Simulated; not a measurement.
# Y2Cr2O8, PBE: a self-consistent calculation at fixed positions

Program: an electronic-structure code (development build), plane waves with its own PAW datasets. The cell is strained, with displaced atoms. It was generated, and needn't be a real material.

## Input

Lengths are in Å, energies in eV and positions fractional. Keys for the starting density, mixing and convergence are left out.

```yaml
crystal:
  lattice:
    - [-3.585468, 3.522142, 3.129888]
    - [3.600775, -3.54281, 3.170819]
    - [3.577972, 3.535315, -3.153404]
  atoms:
    - { symbol: "Y", position: [0.006827, 0.985012, 0.996971] }
    - { symbol: "Y", position: [0.721341, 0.231218, 0.466443] }
    - { symbol: Cr, position: [0.555446, 0.549999, 0.013623] }
    - { symbol: Cr, position: [0.237108, 0.754146, 0.483803] }
    - { symbol: O, position: [0.492585, 0.291377, 0.169353] }
    - { symbol: O, position: [0.074361, 0.3974, 0.31171] }
    - { symbol: O, position: [0.1786, 0.364859, 0.833938] }
    - { symbol: O, position: [0.138944, 0.809013, 0.751798] }
    - { symbol: O, position: [0.226514, 0.881848, 0.286802] }
    - { symbol: O, position: [0.648059, 0.499918, 0.787148] }
    - { symbol: O, position: [0.596342, 0.918063, 0.670101] }
    - { symbol: O, position: [0.6932, 0.888478, 0.217453] }
kpoints:
  mp_grid: { grid: [4, 4, 4], shift: [0.0, 0.5, 0.5] }
magnetization:
  spin_polarized: false
scf:
  occupations: { method: fermi_dirac }
  lower_state_search: "off"
hamiltonian:
  pseudopotentials: { kind: paw }
  xc: pbe
basis:
  ecutwfc: 420
```

## Result

- Free energy: -19001.0442 eV per cell, -1583.4203 eV per atom (its zero depends on the PAW datasets)
- Energy extrapolated to zero smearing: -19000.8831 eV per cell
- Valence electrons: 98
- k-points at the start of the run: 32
- Spin: not polarised

Electrons near each atom are the smooth valence density's integral over a sphere (radii in Å: Y 1.40, Cr 1.40, O 0.95). The spheres may overlap, only waves up to 11 Å⁻¹ are summed, and the values aren't ionic charges.

| Atom | Electrons |
|---|---|
| Y 1 | 9.03 |
| Y 2 | 9.06 |
| Cr 3 | 15.72 |
| Cr 4 | 16.19 |
| O 5 | 5.68 |
| O 6 | 5.68 |
| O 7 | 5.60 |
| O 8 | 5.65 |
| O 9 | 5.90 |
| O 10 | 5.81 |
| O 11 | 5.69 |
| O 12 | 5.78 |

Long-wave Fourier components of the smooth valence density, as its integral over the cell times exp(-iG·r), in electrons:

| h k l | d, Å | Re | Im |
|---|---|---|---|
| 1 -1 0 | 5.038 | -1.60 | -2.07 |
| 0 0 1 | 5.027 | 2.16 | -3.87 |
| 0 1 0 | 4.747 | -1.98 | 10.3 |
| 1 0 -1 | 4.724 | -4.64 | 6.37 |
| 0 1 -1 | 4.715 | -4.02 | -0.38 |
| 1 0 0 | 4.685 | -7.11 | -4.93 |
| 1 -1 -1 | 3.589 | 36.9 | -6.30 |
| 1 -1 1 | 3.529 | 37.9 | 0.93 |
| 1 1 -1 | 3.150 | -3.60 | -4.74 |
| 1 -2 0 | 2.863 | -13.5 | 6.43 |
| 0 1 1 | 2.852 | -11.4 | -7.87 |
| 1 0 -2 | 2.849 | -11.5 | -11.1 |
| 2 -1 -1 | 2.846 | -10.8 | -8.66 |
| 1 -2 1 | 2.841 | -8.80 | -17.3 |

This state isn't known to be the ground state.
